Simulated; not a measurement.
# Nb2, a composed functional: a self-consistent calculation at fixed positions

Program: an electronic-structure code (development build), plane waves with its own PAW datasets. The cell is strained, with displaced atoms. It was generated, and needn't be a real material.

## Input

Lengths are in Å, energies in eV and positions fractional. Keys for the starting density, mixing and convergence are left out.

```yaml
crystal:
  lattice:
    - [-3.362178, -0.00872, 3.377144]
    - [1.674575, -1.696879, 1.686417]
    - [1.691981, 1.722972, 1.695104]
  atoms:
    - { symbol: Nb, position: [0.04764, 0.028872, 0.063249], spin: 1.0 }
    - { symbol: Nb, position: [0.472649, 0.476661, 0.478459], spin: 1.0 }
kpoints:
  mp_grid: { grid: [4, 6, 6], shift: [0, 0, 0] }
magnetization:
  spin_polarized: true
scf:
  occupations: { method: fermi_dirac }
hamiltonian:
  pseudopotentials: { kind: paw }
  xc:
    exchange: pbe
    correlation: pbe
    exx: { coeff: 0.403, omega: 0.105 }
basis:
  ecutwfc: 420
```

## Result

- Free energy: -9110.4051 eV per cell, -4555.2025 eV per atom (its zero depends on the PAW datasets)
- Energy extrapolated to zero smearing: -9110.3880 eV per cell
- Valence electrons: 26
- k-points at the start of the run: 76
- Spin: collinear, with every site's spin moment under 0.01 μB

Electrons near each atom are the smooth valence density's integral over a sphere (radii in Å: Nb 1.40). The spheres may overlap, only waves up to 11 Å⁻¹ are summed, and the values aren't ionic charges.

| Atom | Electrons |
|---|---|
| Nb 1 | 11.37 |
| Nb 2 | 11.37 |

Long-wave Fourier components of the smooth valence density, as its integral over the cell times exp(-iG·r), in electrons:

| h k l | d, Å | Re | Im |
|---|---|---|---|
| 1 0 0 | 4.765 | -0.30 | -4.63 |
| 0 0 1 | 2.794 | -0.43 | -3.24 |
| 0 1 0 | 2.765 | -0.04 | -2.01 |
| 1 0 -1 | 2.411 | 9.99 | 0.67 |
| 1 0 1 | 2.410 | 8.57 | -1.69 |
| 1 1 0 | 2.398 | 9.10 | -0.74 |
| 1 -1 0 | 2.386 | 9.78 | -0.45 |
| 0 1 1 | 2.386 | 8.84 | -1.32 |
| 2 0 0 | 2.383 | 8.62 | -1.10 |
| 1 1 1 | 2.137 | -1.08 | -5.00 |
| 1 -1 -1 | 2.130 | -0.13 | 1.53 |
| 2 0 -1 | 1.813 | 0.00 | -1.18 |
| 2 0 1 | 1.813 | -1.04 | -3.93 |
| 2 1 0 | 1.810 | -0.52 | -3.53 |

This state isn't known to be the ground state.
